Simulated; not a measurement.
# Be2Tb2, RPBE: a self-consistent calculation at fixed positions

Program: an electronic-structure code (development build), plane waves with its own PAW datasets. The cell is a known structure type with other elements put in, at an estimated volume. It was generated, and needn't be a real material.

## Input

Lengths are in Å, energies in eV and positions fractional. Keys for the starting density, mixing and convergence are left out.

```yaml
crystal:
  lattice:
    - [3.58050295, 0.0, 0.0]
    - [-1.79025197, 3.10081239, 0.0]
    - [0.0, 0.0, 5.7292657]
  atoms:
    - { symbol: Be, position: [0.33333, 0.66667, 0.0] }
    - { symbol: Be, position: [0.66666, 0.33333, 0.5] }
    - { symbol: Tb, position: [0.33333, 0.66667, 0.385], spin: 6, spin_axis: [0.0, 0.0, 1.0] }
    - { symbol: Tb, position: [0.66666, 0.33333, 0.885], spin: -6, spin_axis: [0.0, 0.0, 1.0] }
kpoints:
  mp_grid: { grid: [6, 6, 3], shift: [0.0, 0.0, 0.5] }
magnetization:
  noncollinear: true
  spin_orbit: false
scf:
  occupations: { method: fermi_dirac, width: 0.1035 }
hamiltonian:
  pseudopotentials: { kind: paw }
  xc: rpbe
basis:
  ecutwfc: 420
```

## Result

- Free energy: -20087.0291 eV per cell, -5021.7573 eV per atom (its zero depends on the PAW datasets)
- Energy extrapolated to zero smearing: -20086.8563 eV per cell
- Valence electrons: 42
- k-points at the start of the run: 14
- Spin: spinor wavefunctions
- Total spin moment of the cell: about (0.0, 0.0, 0.0) μB

Electrons near each atom are the smooth valence density's integral over a sphere (radii in Å: Be 1.31, Tb 1.40). The spheres may overlap, only waves up to 11 Å⁻¹ are summed, and the values aren't ionic charges. The spin moments are the program's own, under a smooth weight round each atom that overlaps its neighbours', so an atom can show some of a neighbour's spin and they needn't add up to the total.

| Atom | Electrons | Spin moment (x, y, z), μB |
|---|---|---|
| Be 1 | 2.97 | 0.00, 0.00, -0.12 |
| Be 2 | 2.97 | 0.00, 0.00, 0.12 |
| Tb 3 | 17.36 | 0.00, 0.00, 5.87 |
| Tb 4 | 17.36 | 0.00, 0.00, -5.87 |

Long-wave Fourier components of the smooth valence density, as its integral over the cell times exp(-iG·r), in electrons:

| h k l | d, Å | Re | Im |
|---|---|---|---|
| 0 1 0 | 3.101 | -12.5 | 0.00 |
| 1 0 0 | 3.101 | -12.5 | 0.00 |
| 1 -1 0 | 3.101 | -12.5 | 0.00 |
| 0 0 2 | 2.865 | 4.03 | 21.9 |
| 0 1 1 | 2.727 | 12.1 | -12.9 |
| 0 1 -1 | 2.727 | -12.1 | -12.9 |
| 1 0 1 | 2.727 | -12.1 | 12.9 |
| 1 0 -1 | 2.727 | 12.1 | 12.9 |
| 1 -1 1 | 2.727 | 12.1 | -12.9 |
| 1 -1 -1 | 2.727 | -12.1 | -12.9 |
| 0 1 2 | 2.104 | -1.11 | -8.11 |
| 0 1 -2 | 2.104 | -1.11 | 8.11 |
| 1 0 2 | 2.104 | -1.11 | -8.11 |
| 1 0 -2 | 2.104 | -1.11 | 8.11 |

This state isn't known to be the ground state. An open f shell has many self-consistent states, and a run often ends in a higher one.
